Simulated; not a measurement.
# BrI2NLi6, PBE: a self-consistent calculation at fixed positions

Program: an electronic-structure code (development build), plane waves with its own PAW datasets. The cell is strained, with displaced atoms. It was generated, and needn't be a real material.

## Input

Lengths are in Å, energies in eV and positions fractional. Keys for the starting density, mixing and convergence are left out.

```yaml
crystal:
  lattice:
    - [0.036014, 4.499792, 4.488033]
    - [4.555693, -0.014717, 4.538765]
    - [4.552797, 4.547628, -0.011821]
  atoms:
    - { symbol: Br, position: [0.00777, 0.01382, 0.00657] }
    - { symbol: I, position: [0.745836, 0.74538, 0.749355] }
    - { symbol: I, position: [0.245549, 0.253201, 0.245447] }
    - { symbol: "N", position: [0.487412, 0.50742, 0.507645] }
    - { symbol: Li, position: [0.702493, 0.297948, 0.694584] }
    - { symbol: Li, position: [0.680055, 0.307893, 0.319546] }
    - { symbol: Li, position: [0.318851, 0.669669, 0.317373] }
    - { symbol: Li, position: [0.329999, 0.674923, 0.692668] }
    - { symbol: Li, position: [0.681088, 0.667593, 0.339473] }
    - { symbol: Li, position: [0.313759, 0.327657, 0.665491] }
kpoints:
  mp_grid: { grid: [4, 4, 4], shift: [0.5, 0.0, 0.0] }
magnetization:
  spin_polarized: false
scf:
  occupations: { method: fermi_dirac }
  lower_state_search: "off"
hamiltonian:
  pseudopotentials: { kind: paw }
  xc: pbe
basis:
  ecutwfc: 420
```

## Result

- Free energy: -19428.3689 eV per cell, -1942.8369 eV per atom (its zero depends on the PAW datasets)
- Energy extrapolated to zero smearing: -19428.3689 eV per cell
- Valence electrons: 64
- k-points at the start of the run: 32
- Spin: not polarised

Electrons near each atom are the smooth valence density's integral over a sphere (radii in Å: Br 1.40, I 1.40, N 1.02, Li 1.40). The spheres may overlap, only waves up to 11 Å⁻¹ are summed, and the values aren't ionic charges.

| Atom | Electrons |
|---|---|
| Br 1 | 6.10 |
| I 2 | 15.12 |
| I 3 | 15.12 |
| N 4 | 5.22 |
| Li 5 | 3.17 |
| Li 6 | 3.38 |
| Li 7 | 3.77 |
| Li 8 | 3.84 |
| Li 9 | 3.87 |
| Li 10 | 3.90 |

Long-wave Fourier components of the smooth valence density, as its integral over the cell times exp(-iG·r), in electrons:

| h k l | d, Å | Re | Im |
|---|---|---|---|
| 0 1 0 | 5.256 | -6.36 | -0.57 |
| 0 0 1 | 5.251 | -5.33 | 0.20 |
| 1 1 1 | 5.233 | -4.30 | -0.86 |
| 1 0 0 | 5.178 | -5.32 | -0.51 |
| 0 1 1 | 4.536 | -11.1 | -1.39 |
| 1 0 1 | 4.531 | -11.3 | -1.41 |
| 1 1 0 | 4.519 | -10.7 | -1.17 |
| 0 1 -1 | 3.222 | 28.1 | -0.49 |
| 1 1 2 | 3.217 | 26.8 | 0.68 |
| 1 2 1 | 3.215 | 27.3 | 0.20 |
| 1 -1 0 | 3.194 | 27.3 | 1.79 |
| 1 0 -1 | 3.188 | 27.8 | 0.52 |
| 2 1 1 | 3.178 | 26.6 | 1.07 |
| 1 0 2 | 2.745 | -1.74 | -0.58 |

This state isn't known to be the ground state.
